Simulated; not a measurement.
# F9Co3Rb3, a composed functional: a self-consistent calculation at fixed positions

Program: an electronic-structure code (development build), plane waves with its own PAW datasets. The cell is a known structure type with other elements put in, at an estimated volume. It was generated, and needn't be a real material.

## Input

Lengths are in Å, energies in eV and positions fractional. Keys for the starting density, mixing and convergence are left out.

```yaml
crystal:
  lattice:
    - [3.076609, 5.328842, 0.0]
    - [-3.076609, 5.328842, 0.0]
    - [-3.076609, 1.776277, 7.487049]
  atoms:
    - { symbol: F, position: [0.7036, 0.0188, 0.6848] }
    - { symbol: F, position: [0.2776, 0.0188, 0.6848] }
    - { symbol: F, position: [0.7036, 0.5928, 0.6848] }
    - { symbol: F, position: [0.7224, 0.9812, 0.3152] }
    - { symbol: F, position: [0.2964, 0.9812, 0.3152] }
    - { symbol: F, position: [0.2964, 0.4072, 0.3152] }
    - { symbol: Co, position: [0.5, 0.0, 0.5] }
    - { symbol: Rb, position: [0.0, 0.0, 0.0] }
    - { symbol: F, position: [0.5, 0.5, 0.0] }
    - { symbol: F, position: [0.0, 0.5, 0.0] }
    - { symbol: F, position: [0.5, 0.0, 0.0] }
    - { symbol: Co, position: [0.3776, 0.2448, 0.1328] }
    - { symbol: Co, position: [0.6224, 0.7552, 0.8672] }
    - { symbol: Rb, position: [0.2192, 0.5616, 0.6576] }
    - { symbol: Rb, position: [0.7808, 0.4384, 0.3424] }
kpoints:
  mp_grid: { grid: [4, 4, 3], shift: [0.0, 0.5, 0.0] }
magnetization:
  spin_polarized: false
scf:
  occupations: { method: fermi_dirac }
  lower_state_search: "off"
hamiltonian:
  pseudopotentials: { kind: paw }
  xc: { exchange: { rpw86: 0.6, b88: 0.4 }, correlation: pbe }
basis:
  ecutwfc: 420
```

## Result

- Free energy: -32641.0067 eV per cell, -2176.0671 eV per atom (its zero depends on the PAW datasets)
- Energy extrapolated to zero smearing: -32640.7595 eV per cell
- Valence electrons: 141
- k-points at the start of the run: 16
- Spin: not polarised

Electrons near each atom are the smooth valence density's integral over a sphere (radii in Å: F 0.96, Co 1.39, Rb 1.40). The spheres may overlap, only waves up to 11 Å⁻¹ are summed, and the values aren't ionic charges.

| Atom | Electrons |
|---|---|
| F 1 | 6.68 |
| F 2 | 6.68 |
| F 3 | 6.68 |
| F 4 | 6.68 |
| F 5 | 6.68 |
| F 6 | 6.68 |
| Co 7 | 16.60 |
| Rb 8 | 7.46 |
| F 9 | 6.70 |
| F 10 | 6.70 |
| F 11 | 6.70 |
| Co 12 | 16.62 |
| Co 13 | 16.62 |
| Rb 14 | 7.45 |
| Rb 15 | 7.45 |

Long-wave Fourier components of the smooth valence density, as its integral over the cell times exp(-iG·r), in electrons:

| h k l | d, Å | Re | Im |
|---|---|---|---|
| 0 0 1 | 7.487 | 8.91 | 0.00 |
| 0 1 1 | 5.185 | -43.7 | 0.00 |
| 1 0 0 | 5.185 | -43.7 | 0.00 |
| 1 1 0 | 5.185 | -43.7 | 0.00 |
| 0 1 0 | 4.814 | 18.7 | 0.00 |
| 1 0 -1 | 4.814 | 18.7 | 0.00 |
| 1 1 1 | 4.814 | 18.7 | 0.00 |
| 0 1 2 | 3.865 | -13.4 | 0.00 |
| 1 0 1 | 3.865 | -13.4 | 0.00 |
| 1 1 -1 | 3.865 | -13.4 | 0.00 |
| 0 0 2 | 3.744 | 5.42 | 0.00 |
| 0 1 -1 | 3.435 | 11.9 | 0.00 |
| 1 0 -2 | 3.435 | 11.9 | 0.00 |
| 1 1 2 | 3.435 | 11.9 | 0.00 |

This state isn't known to be the ground state.
